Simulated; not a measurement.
# Te2Dy6Fe, PBE: a self-consistent calculation at fixed positions

Program: an electronic-structure code (development build), plane waves with its own PAW datasets. The cell is strained, with displaced atoms. It was generated, and needn't be a real material.

## Input

Lengths are in Å, energies in eV and positions fractional. Keys for the starting density, mixing and convergence are left out.

```yaml
crystal:
  lattice:
    - [8.177129, 0.003166, -0.045966]
    - [-4.085823, 7.109824, -0.020938]
    - [-0.022384, -0.024697, 4.084995]
  atoms:
    - { symbol: Te, position: [0.330017, 0.6246, 0.980056] }
    - { symbol: Te, position: [0.647097, 0.3329, 0.017195] }
    - { symbol: Dy, position: [0.59898, 0.983591, 0.576023] }
    - { symbol: Dy, position: [0.446901, 0.458681, 0.501488] }
    - { symbol: Dy, position: [0.954946, 0.584678, 0.410414] }
    - { symbol: Fe, position: [0.95194, 0.976866, 0.504618] }
    - { symbol: Dy, position: [0.2328, 0.024812, 0.067142] }
    - { symbol: Dy, position: [0.690975, 0.740803, 0.015202] }
    - { symbol: Dy, position: [0.020382, 0.276622, 0.974773] }
kpoints:
  mp_grid: { grid: [3, 3, 5], shift: [0.0, 0.5, 0.5] }
magnetization:
  spin_polarized: true
scf:
  occupations: { method: fermi_dirac }
hamiltonian:
  pseudopotentials: { kind: paw }
  xc: pbe
basis:
  ecutwfc: 420
```

## Result

- Free energy: -82074.9568 eV per cell, -9119.4396 eV per atom (its zero depends on the PAW datasets)
- Energy extrapolated to zero smearing: -82074.4812 eV per cell
- Valence electrons: 168
- k-points at the start of the run: 23
- Spin: collinear
- Total spin moment of the cell: about 27.8 μB

Electrons near each atom are the smooth valence density's integral over a sphere (radii in Å: Te 1.40, Dy 1.40, Fe 1.40). The spheres may overlap, only waves up to 11 Å⁻¹ are summed, and the values aren't ionic charges. The spin moments are the program's own, from other spheres that don't overlap.

| Atom | Electrons | Spin moment, μB |
|---|---|---|
| Te 1 | 14.48 | -0.01 |
| Te 2 | 14.32 | -0.01 |
| Dy 3 | 17.87 | 4.66 |
| Dy 4 | 18.06 | 4.66 |
| Dy 5 | 17.87 | 4.61 |
| Fe 6 | 15.43 | -2.03 |
| Dy 7 | 17.84 | 4.73 |
| Dy 8 | 18.17 | 4.72 |
| Dy 9 | 17.94 | 4.74 |

Long-wave Fourier components of the smooth valence density, as the integral over the cell of the density times exp(-iG·r), in electrons:

| h k l | d, Å | Re | Im |
|---|---|---|---|
| 0 1 0 | 7.111 | -3.68 | 3.68 |
| 1 0 0 | 7.091 | -2.26 | 9.61 |
| 1 -1 0 | 7.087 | 18.7 | 9.37 |
| 1 1 0 | 4.102 | 0.65 | -5.75 |
| 1 -2 0 | 4.100 | 8.59 | -7.17 |
| 2 -1 0 | 4.088 | -5.10 | -6.86 |
| 0 0 1 | 4.085 | 12.4 | -5.64 |
| 1 0 -1 | 3.564 | 2.26 | -1.84 |
| 0 1 -1 | 3.561 | -8.08 | -15.8 |
| 0 2 0 | 3.555 | 25.5 | -1.63 |
| 2 0 0 | 3.545 | 18.5 | -7.32 |
| 1 -1 -1 | 3.544 | 19.5 | 5.60 |
| 2 -2 0 | 3.543 | -4.75 | 8.19 |
| 1 -1 1 | 3.533 | -19.4 | 1.64 |

This state isn't known to be the ground state. An open f shell has many self-consistent states, and a run often ends in a higher one.
